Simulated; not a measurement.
# Pb2Ti2O6, r2SCAN: a self-consistent calculation at fixed positions

Program: an electronic-structure code (development build), plane waves with its own PAW datasets. The cell matches entry 2107530 of the Crystallography Open Database, at 1.034 times its volume per atom.

## Input

Lengths are in Å, energies in eV and positions fractional. Keys for the starting density, mixing and convergence are left out.

```yaml
crystal:
  lattice:
    - [4.00767984, 0.0, 0.0]
    - [0.0, 8.01535967, 0.0]
    - [0.0, 0.0, 4.00767984]
  atoms:
    - { symbol: Pb, position: [0.0, 0.0, 0.0] }
    - { symbol: Pb, position: [0.0, 0.5, 0.0] }
    - { symbol: Ti, position: [0.5, 0.25, 0.5] }
    - { symbol: Ti, position: [0.5, 0.75, 0.5] }
    - { symbol: O, position: [0.0, 0.25, 0.5] }
    - { symbol: O, position: [0.0, 0.75, 0.5] }
    - { symbol: O, position: [0.5, 0.0, 0.5] }
    - { symbol: O, position: [0.5, 0.5, 0.5] }
    - { symbol: O, position: [0.5, 0.25, 0.0] }
    - { symbol: O, position: [0.5, 0.75, 0.0] }
kpoints:
  mp_grid: { grid: [5, 3, 5], shift: [0.0, 0.5, 0.0] }
magnetization:
  spin_polarized: true
scf:
  occupations: { method: fermi_dirac, width: 0.0157 }
hamiltonian:
  pseudopotentials: { kind: paw }
  xc: r2scan
basis:
  ecutwfc: 500
```

## Result

- Free energy: -32271.3113 eV per cell, -3227.1311 eV per atom (its zero depends on the PAW datasets)
- Energy extrapolated to zero smearing: -32271.3113 eV per cell
- Valence electrons: 88
- k-points at the start of the run: 12
- Spin: collinear, with every site's spin moment under 0.01 μB

Electrons near each atom are the smooth valence density's integral over a sphere (radii in Å: Pb 1.40, Ti 1.40, O 0.95). The spheres may overlap, only waves up to 11 Å⁻¹ are summed, and the values aren't ionic charges.

| Atom | Electrons |
|---|---|
| Pb 1 | 11.74 |
| Pb 2 | 11.74 |
| Ti 3 | 11.56 |
| Ti 4 | 11.56 |
| O 5 | 5.70 |
| O 6 | 5.70 |
| O 7 | 5.70 |
| O 8 | 5.70 |
| O 9 | 5.70 |
| O 10 | 5.70 |

Long-wave Fourier components of the smooth valence density, as its integral over the cell times exp(-iG·r), in electrons:

| h k l | d, Å | Re | Im |
|---|---|---|---|
| 0 0 1 | 4.008 | -8.69 | 0.00 |
| 1 0 0 | 4.008 | -8.69 | 0.00 |
| 0 2 0 | 4.008 | -8.69 | 0.00 |
| 1 0 1 | 2.834 | 18.9 | 0.00 |
| 1 0 -1 | 2.834 | 18.9 | 0.00 |
| 0 2 1 | 2.834 | 18.9 | 0.00 |
| 0 2 -1 | 2.834 | 18.9 | 0.00 |
| 1 2 0 | 2.834 | 18.9 | 0.00 |
| 1 -2 0 | 2.834 | 18.9 | 0.00 |
| 1 2 1 | 2.314 | 21.5 | 0.00 |
| 1 2 -1 | 2.314 | 21.5 | 0.00 |
| 1 -2 1 | 2.314 | 21.5 | 0.00 |
| 1 -2 -1 | 2.314 | 21.5 | 0.00 |
| 0 0 2 | 2.004 | 36.5 | 0.00 |

This state isn't known to be the ground state.
